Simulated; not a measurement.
# Sr3Cr2O8, r2SCAN: a self-consistent calculation at fixed positions

Program: an electronic-structure code (development build), plane waves with its own PAW datasets. The cell matches entry 2002131 of the Crystallography Open Database, at 0.968 times its volume per atom.

## Input

Lengths are in Å, energies in eV and positions fractional. Keys for the starting density, mixing and convergence are left out.

```yaml
crystal:
  lattice:
    - [2.75085561, 1.58820614, 6.66726883]
    - [-2.75085561, 1.58820614, 6.66726883]
    - [0.0, -3.17641229, 6.66726883]
  atoms:
    - { symbol: Sr, position: [0.0, 0.0, 0.0] }
    - { symbol: Sr, position: [0.203, 0.203, 0.203] }
    - { symbol: Sr, position: [0.797, 0.797, 0.797] }
    - { symbol: Cr, position: [0.405, 0.405, 0.405] }
    - { symbol: Cr, position: [0.595, 0.595, 0.595] }
    - { symbol: O, position: [0.323, 0.323, 0.323] }
    - { symbol: O, position: [0.677, 0.677, 0.677] }
    - { symbol: O, position: [0.733, 0.225, 0.733] }
    - { symbol: O, position: [0.733, 0.733, 0.225] }
    - { symbol: O, position: [0.225, 0.733, 0.733] }
    - { symbol: O, position: [0.267, 0.775, 0.267] }
    - { symbol: O, position: [0.775, 0.267, 0.267] }
    - { symbol: O, position: [0.267, 0.267, 0.775] }
kpoints:
  mp_grid: { grid: [4, 4, 4], shift: [0.5, 0.5, 0.5] }
magnetization:
  spin_polarized: false
scf:
  occupations: { method: fermi_dirac }
  lower_state_search: "off"
hamiltonian:
  pseudopotentials: { kind: paw }
  xc: r2scan
basis:
  ecutwfc: 500
```

## Result

- Free energy: -21993.0420 eV per cell, -1691.7725 eV per atom (its zero depends on the PAW datasets)
- Energy extrapolated to zero smearing: -21992.8670 eV per cell
- Valence electrons: 106
- k-points at the start of the run: 10
- Spin: not polarised

Electrons near each atom are the smooth valence density's integral over a sphere (radii in Å: Sr 1.40, Cr 1.40, O 0.95). The spheres may overlap, only waves up to 11 Å⁻¹ are summed, and the values aren't ionic charges.

| Atom | Electrons |
|---|---|
| Sr 1 | 8.02 |
| Sr 2 | 8.08 |
| Sr 3 | 8.08 |
| Cr 4 | 16.05 |
| Cr 5 | 16.05 |
| O 6 | 5.77 |
| O 7 | 5.77 |
| O 8 | 5.72 |
| O 9 | 5.72 |
| O 10 | 5.72 |
| O 11 | 5.72 |
| O 12 | 5.72 |
| O 13 | 5.72 |

Long-wave Fourier components of the smooth valence density, as its integral over the cell times exp(-iG·r), in electrons:

| h k l | d, Å | Re | Im |
|---|---|---|---|
| 1 1 1 | 6.667 | -0.31 | 0.00 |
| 1 0 0 | 4.635 | -13.4 | 0.00 |
| 0 0 1 | 4.635 | -13.4 | 0.00 |
| 0 1 0 | 4.635 | -13.4 | 0.00 |
| 1 0 1 | 4.301 | 7.55 | 0.00 |
| 0 1 1 | 4.301 | 7.55 | 0.00 |
| 1 1 0 | 4.301 | 7.55 | 0.00 |
| 1 1 2 | 3.450 | -16.5 | 0.00 |
| 2 1 1 | 3.450 | -16.5 | 0.00 |
| 1 2 1 | 3.450 | -16.5 | 0.00 |
| 2 2 2 | 3.334 | -22.9 | 0.00 |
| 1 2 2 | 3.064 | 19.9 | 0.00 |
| 2 1 2 | 3.064 | 19.9 | 0.00 |
| 2 2 1 | 3.064 | 19.9 | 0.00 |

This state isn't known to be the ground state.
